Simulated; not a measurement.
# DyPd3B, a composed functional: a self-consistent calculation at fixed positions

Program: an electronic-structure code (development build), plane waves with its own PAW datasets. The cell is disordered. It was generated, and needn't be a real material.

## Input

Lengths are in Å, energies in eV and positions fractional. Keys for the starting density, mixing and convergence are left out.

```yaml
crystal:
  lattice:
    - [4.121067, -0.180124, 0.248447]
    - [0.653182, 4.499869, 0.26425]
    - [0.733444, 0.176524, 4.118624]
  atoms:
    - { symbol: Dy, position: [0.924713, 0.818202, 0.967753] }
    - { symbol: Pd, position: [0.404429, 0.660629, 0.452614] }
    - { symbol: Pd, position: [0.900779, 0.227835, 0.388076] }
    - { symbol: Pd, position: [0.433763, 0.259012, 0.892347] }
    - { symbol: B, position: [0.937465, 0.333783, 0.846518] }
kpoints:
  mp_grid: { grid: [5, 4, 5], shift: [0.0, 0.0, 0.0] }
magnetization:
  spin_polarized: false
scf:
  occupations: { method: tetrahedron }
  lower_state_search: "off"
hamiltonian:
  pseudopotentials: { kind: paw }
  xc: { exchange: { rpbe: 0.36, rpw86: 0.64 }, correlation: pbe }
basis:
  ecutwfc: 420
```

## Result

- Free energy: -31818.0093 eV per cell, -6363.6019 eV per atom (its zero depends on the PAW datasets)
- Valence electrons: 77
- k-points at the start of the run: 51
- Spin: not polarised

Electrons near each atom are the smooth valence density's integral over a sphere (radii in Å: Dy 1.40, Pd 1.40, B 1.15). The spheres may overlap, only waves up to 11 Å⁻¹ are summed, and the values aren't ionic charges.

| Atom | Electrons |
|---|---|
| Dy 1 | 18.28 |
| Pd 2 | 17.39 |
| Pd 3 | 17.63 |
| Pd 4 | 17.74 |
| B 5 | 3.20 |

Long-wave Fourier components of the smooth valence density, as its integral over the cell times exp(-iG·r), in electrons:

| h k l | d, Å | Re | Im |
|---|---|---|---|
| 0 1 0 | 4.506 | -1.08 | -4.19 |
| 0 0 1 | 4.051 | 2.72 | 0.25 |
| 1 0 0 | 4.008 | 2.22 | 2.19 |
| 1 0 1 | 3.230 | 9.81 | -3.30 |
| 0 1 1 | 3.180 | 10.8 | 1.72 |
| 1 1 0 | 3.117 | 14.3 | 9.31 |
| 1 -1 0 | 2.886 | 8.05 | 4.39 |
| 0 1 -1 | 2.869 | 7.35 | 0.06 |
| 1 1 1 | 2.826 | -33.5 | 19.0 |
| 1 0 -1 | 2.577 | 1.56 | 8.90 |
| 1 -1 1 | 2.462 | 29.7 | -21.9 |
| 0 2 0 | 2.253 | -27.6 | -1.27 |
| 1 -1 -1 | 2.253 | 0.49 | -32.2 |
| 1 1 -1 | 2.222 | -3.44 | 31.5 |

This state isn't known to be the ground state.
